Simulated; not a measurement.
# Os4P8, RPBE: a self-consistent calculation at fixed positions

Program: an electronic-structure code (development build), plane waves with its own PAW datasets. The cell is strained, with displaced atoms. It was generated, and needn't be a real material.

## Input

Lengths are in Å, energies in eV and positions fractional. Keys for the starting density, mixing and convergence are left out.

```yaml
crystal:
  lattice:
    - [5.150057, -0.011909, 0.01141]
    - [-0.007252, 5.848592, 2.933725]
    - [0.013055, -0.004234, 5.876014]
  atoms:
    - { symbol: Os, position: [0.021577, 0.011104, 0.025881] }
    - { symbol: Os, position: [0.001511, 0.995975, 0.523595] }
    - { symbol: Os, position: [0.488621, 0.561225, 0.934371] }
    - { symbol: Os, position: [0.467743, 0.490114, 0.501253] }
    - { symbol: P, position: [0.138315, 0.389431, 0.317843] }
    - { symbol: P, position: [0.152695, 0.366182, 0.802556] }
    - { symbol: P, position: [0.818707, 0.631836, 0.21322] }
    - { symbol: P, position: [0.825312, 0.628512, 0.664525] }
    - { symbol: P, position: [0.713294, 0.105152, 0.216648] }
    - { symbol: P, position: [0.653764, 0.093389, 0.759046] }
    - { symbol: P, position: [0.249704, 0.877365, 0.334276] }
    - { symbol: P, position: [0.319749, 0.89147, 0.758284] }
kpoints:
  mp_grid: { grid: [4, 3, 4], shift: [0.0, 0.0, 0.5] }
magnetization:
  spin_polarized: false
scf:
  occupations: { method: fermi_dirac, width: 0.0211 }
  lower_state_search: "off"
hamiltonian:
  pseudopotentials: { kind: paw }
  xc: rpbe
basis:
  ecutwfc: 420
```

## Result

- Free energy: -51660.1657 eV per cell, -4305.0138 eV per atom (its zero depends on the PAW datasets)
- Energy extrapolated to zero smearing: -51660.1653 eV per cell
- Valence electrons: 104
- k-points at the start of the run: 24
- Spin: not polarised

Electrons near each atom are the smooth valence density's integral over a sphere (radii in Å: Os 1.40, P 1.39). The spheres may overlap, only waves up to 11 Å⁻¹ are summed, and the values aren't ionic charges.

| Atom | Electrons |
|---|---|
| Os 1 | 15.86 |
| Os 2 | 15.98 |
| Os 3 | 15.23 |
| Os 4 | 15.32 |
| P 5 | 5.02 |
| P 6 | 5.29 |
| P 7 | 4.97 |
| P 8 | 5.18 |
| P 9 | 5.08 |
| P 10 | 4.90 |
| P 11 | 5.98 |
| P 12 | 5.92 |

Long-wave Fourier components of the smooth valence density, as the integral over the cell of the density times exp(-iG·r), in electrons:

| h k l | d, Å | Re | Im |
|---|---|---|---|
| 0 1 0 | 5.851 | 2.18 | 4.55 |
| 0 0 1 | 5.254 | -3.11 | 5.45 |
| 0 1 1 | 5.248 | 0.86 | -2.21 |
| 1 0 0 | 5.150 | 3.15 | -5.14 |
| 1 -1 0 | 3.875 | 37.3 | 5.23 |
| 1 1 0 | 3.857 | 37.0 | -2.88 |
| 1 0 1 | 3.689 | 0.86 | -5.31 |
| 1 1 1 | 3.679 | 0.48 | -4.60 |
| 1 -1 -1 | 3.672 | 0.43 | 1.13 |
| 1 0 -1 | 3.667 | -1.18 | 8.07 |
| 0 1 -1 | 3.252 | 3.22 | 5.07 |
| 0 2 1 | 3.248 | -1.68 | -7.52 |
| 0 1 2 | 2.938 | 0.40 | -9.38 |
| 0 2 0 | 2.925 | 33.8 | -5.70 |

This state isn't known to be the ground state.
